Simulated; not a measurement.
# Cd2F4, r2SCAN: a self-consistent calculation at fixed positions

Program: an electronic-structure code (development build), plane waves with its own PAW datasets. The cell is a slab in vacuum. It was generated, and needn't be a real material.

## Input

Lengths are in Å, energies in eV and positions fractional. Keys for the starting density, mixing and convergence are left out.

```yaml
crystal:
  lattice:
    - [3.852745, 0.0, 0.0]
    - [1.835845, -3.233229, 0.0]
    - [0.0, 0.0, 21.45039355]
  atoms:
    - { symbol: Cd, position: [0.134695, 0.131163, 0.42318167] }
    - { symbol: Cd, position: [0.500533, 0.502415, 0.56798217] }
    - { symbol: F, position: [0.463883, 0.47226, 0.45556699] }
    - { symbol: F, position: [0.712918, 0.864944, 0.60373687] }
    - { symbol: F, position: [0.83986, 0.822448, 0.39626313] }
    - { symbol: F, position: [0.141543, 0.104701, 0.54555208] }
kpoints:
  mp_grid: { grid: [5, 6, 1], shift: [0.0, 0.0, 0.0] }
magnetization:
  spin_polarized: false
scf:
  occupations: { method: cold, width: 0.252 }
  lower_state_search: "off"
hamiltonian:
  pseudopotentials: { kind: paw }
  xc: r2scan
efield:
  axis: 3
  dipole_correction: true
basis:
  ecutwfc: 500
```

## Result

- Free energy: -19776.9898 eV per cell, -3296.1650 eV per atom (its zero depends on the PAW datasets)
- Energy extrapolated to zero smearing: -19776.9898 eV per cell
- Valence electrons: 68
- k-points at the start of the run: 16
- Spin: not polarised

Electrons near each atom are the smooth valence density's integral over a sphere (radii in Å: Cd 1.40, F 0.96). The spheres may overlap, only waves up to 11 Å⁻¹ are summed, and the values aren't ionic charges.

| Atom | Electrons |
|---|---|
| Cd 1 | 18.58 |
| Cd 2 | 18.76 |
| F 3 | 6.74 |
| F 4 | 6.75 |
| F 5 | 6.74 |
| F 6 | 6.77 |

Long-wave Fourier components of the smooth valence density, as its integral over the cell times exp(-iG·r), in electrons:

| h k l | d, Å | Re | Im |
|---|---|---|---|
| 0 0 1 | 21.450 | -60.0 | -0.90 |
| 0 0 2 | 10.725 | 38.8 | 1.18 |
| 0 0 3 | 7.150 | -11.3 | -0.51 |
| 0 0 4 | 5.363 | -14.1 | -1.02 |
| 0 0 5 | 4.290 | 31.1 | 2.93 |
| 0 0 6 | 3.575 | -36.9 | -4.52 |
| 1 0 0 | 3.350 | -5.05 | -5.86 |
| 1 0 1 | 3.310 | 0.62 | -3.82 |
| 1 0 -1 | 3.310 | 9.62 | 16.9 |
| 1 1 0 | 3.269 | 10.0 | -10.2 |
| 0 1 0 | 3.233 | 0.73 | -5.09 |
| 1 1 1 | 3.232 | -13.1 | 13.7 |
| 1 1 -1 | 3.232 | -7.53 | 6.12 |
| 1 0 2 | 3.198 | 2.47 | 9.44 |

This state isn't known to be the ground state.
